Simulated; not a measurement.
# ZnY, PBE: a self-consistent calculation at fixed positions

Program: an electronic-structure code (development build), plane waves with its own PAW datasets. The cell is strained, with displaced atoms. It was generated, and needn't be a real material.

## Input

Lengths are in Å, energies in eV and positions fractional. Keys for the starting density, mixing and convergence are left out.

```yaml
crystal:
  lattice:
    - [3.776792, 0.058056, 0.023246]
    - [0.058056, 3.641783, -0.008028]
    - [0.023246, -0.008028, 3.589045]
  atoms:
    - { symbol: Zn, position: [0.546602, 0.4086, 0.402178] }
    - { symbol: "Y", position: [0.172265, 0.988054, 0.974372] }
kpoints:
  mp_grid: { grid: [5, 5, 5], shift: [0.5, 0.0, 0.5] }
magnetization:
  spin_polarized: false
scf:
  occupations: { method: fermi_dirac }
  lower_state_search: "off"
hamiltonian:
  pseudopotentials: { kind: paw }
  xc: pbe
basis:
  ecutwfc: 420
```

## Result

- Free energy: -7167.9615 eV per cell, -3583.9808 eV per atom (its zero depends on the PAW datasets)
- Energy extrapolated to zero smearing: -7167.9290 eV per cell
- Valence electrons: 23
- k-points at the start of the run: 63
- Spin: not polarised

Electrons near each atom are the smooth valence density's integral over a sphere (radii in Å: Zn 1.40, Y 1.40). The spheres may overlap, only waves up to 11 Å⁻¹ are summed, and the values aren't ionic charges.

| Atom | Electrons |
|---|---|
| Zn 1 | 11.26 |
| Y 2 | 8.88 |

Long-wave Fourier components of the smooth valence density, as its integral over the cell times exp(-iG·r), in electrons:

| h k l | d, Å | Re | Im |
|---|---|---|---|
| 1 0 0 | 3.775 | -6.03 | -3.10 |
| 0 1 0 | 3.640 | -1.49 | -4.62 |
| 0 0 1 | 3.589 | -1.38 | -4.36 |
| 1 1 0 | 2.663 | 9.89 | -1.57 |
| 1 0 1 | 2.618 | 9.96 | -1.00 |
| 1 0 -1 | 2.585 | 6.11 | -10.1 |
| 1 -1 0 | 2.580 | 6.69 | -9.78 |
| 0 1 -1 | 2.562 | 11.9 | -0.68 |
| 0 1 1 | 2.550 | 6.92 | 8.05 |
| 1 1 1 | 2.144 | -1.87 | -7.69 |
| 1 1 -1 | 2.133 | -4.96 | -0.88 |
| 1 -1 1 | 2.107 | -4.59 | -1.07 |
| 1 -1 -1 | 2.083 | 0.21 | 3.43 |
| 2 0 0 | 1.888 | 3.61 | -5.42 |

This state isn't known to be the ground state.
